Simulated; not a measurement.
# Sn2Cr4Be8, a composed functional: a self-consistent calculation at fixed positions

Program: an electronic-structure code (development build), plane waves with its own PAW datasets. The cell is a known structure type with other elements put in, at an estimated volume. It was generated, and needn't be a real material.

## Input

Lengths are in Å, energies in eV and positions fractional. Keys for the starting density, mixing and convergence are left out.

```yaml
crystal:
  lattice:
    - [0.0, 4.347151, 4.347151]
    - [4.347151, 0.0, 4.347151]
    - [4.347151, 4.347151, 0.0]
  atoms:
    - { symbol: Sn, position: [0.0, 0.0, 0.0] }
    - { symbol: Sn, position: [0.25, 0.25, 0.25] }
    - { symbol: Cr, position: [0.625, 0.625, 0.625] }
    - { symbol: Cr, position: [0.125, 0.625, 0.625] }
    - { symbol: Cr, position: [0.625, 0.625, 0.125] }
    - { symbol: Cr, position: [0.625, 0.125, 0.625] }
    - { symbol: Be, position: [0.3842, 0.3842, 0.3842] }
    - { symbol: Be, position: [0.4026, 0.8658, 0.8658] }
    - { symbol: Be, position: [0.3842, 0.3842, 0.8474] }
    - { symbol: Be, position: [0.8658, 0.4026, 0.8658] }
    - { symbol: Be, position: [0.8474, 0.3842, 0.3842] }
    - { symbol: Be, position: [0.8658, 0.8658, 0.8658] }
    - { symbol: Be, position: [0.3842, 0.8474, 0.3842] }
    - { symbol: Be, position: [0.8658, 0.8658, 0.4026] }
kpoints:
  mp_grid: { grid: [4, 4, 4], shift: [0.0, 0.0, 0.0] }
magnetization:
  spin_polarized: false
scf:
  occupations: { method: fermi_dirac, width: 0.0188 }
  lower_state_search: "off"
hamiltonian:
  pseudopotentials: { kind: paw }
  xc: { exchange: r2scan, correlation: pbesol }
basis:
  ecutwfc: 500
```

## Result

- Free energy: -26364.3052 eV per cell, -1883.1647 eV per atom (its zero depends on the PAW datasets)
- Energy extrapolated to zero smearing: -26364.3028 eV per cell
- Valence electrons: 100
- k-points at the start of the run: 8
- Spin: not polarised

Electrons near each atom are the smooth valence density's integral over a sphere (radii in Å: Sn 1.40, Cr 1.40, Be 1.31). The spheres may overlap, only waves up to 11 Å⁻¹ are summed, and the values aren't ionic charges.

| Atom | Electrons |
|---|---|
| Sn 1 | 12.89 |
| Sn 2 | 12.89 |
| Cr 3 | 13.88 |
| Cr 4 | 13.88 |
| Cr 5 | 13.88 |
| Cr 6 | 13.88 |
| Be 7 | 2.82 |
| Be 8 | 2.82 |
| Be 9 | 2.82 |
| Be 10 | 2.82 |
| Be 11 | 2.82 |
| Be 12 | 2.82 |
| Be 13 | 2.82 |
| Be 14 | 2.82 |

Long-wave Fourier components of the smooth valence density, as its integral over the cell times exp(-iG·r), in electrons:

| h k l | d, Å | Re | Im |
|---|---|---|---|
| 0 1 0 | 5.020 | -6.43 | 6.43 |
| 1 0 0 | 5.020 | -6.43 | 6.43 |
| 1 1 1 | 5.020 | -6.43 | -6.43 |
| 0 0 1 | 5.020 | -6.43 | 6.43 |
| 1 1 2 | 3.074 | 16.7 | 0.00 |
| 1 -1 0 | 3.074 | 16.7 | 0.00 |
| 0 1 -1 | 3.074 | 16.7 | 0.00 |
| 1 0 -1 | 3.074 | 16.7 | 0.00 |
| 1 2 1 | 3.074 | 16.7 | 0.00 |
| 2 1 1 | 3.074 | 16.7 | 0.00 |
| 0 1 2 | 2.621 | 19.1 | 19.1 |
| 0 2 1 | 2.621 | 19.1 | 19.1 |
| 1 0 2 | 2.621 | 19.1 | 19.1 |
| 1 2 2 | 2.621 | 19.1 | -19.1 |

This state isn't known to be the ground state.
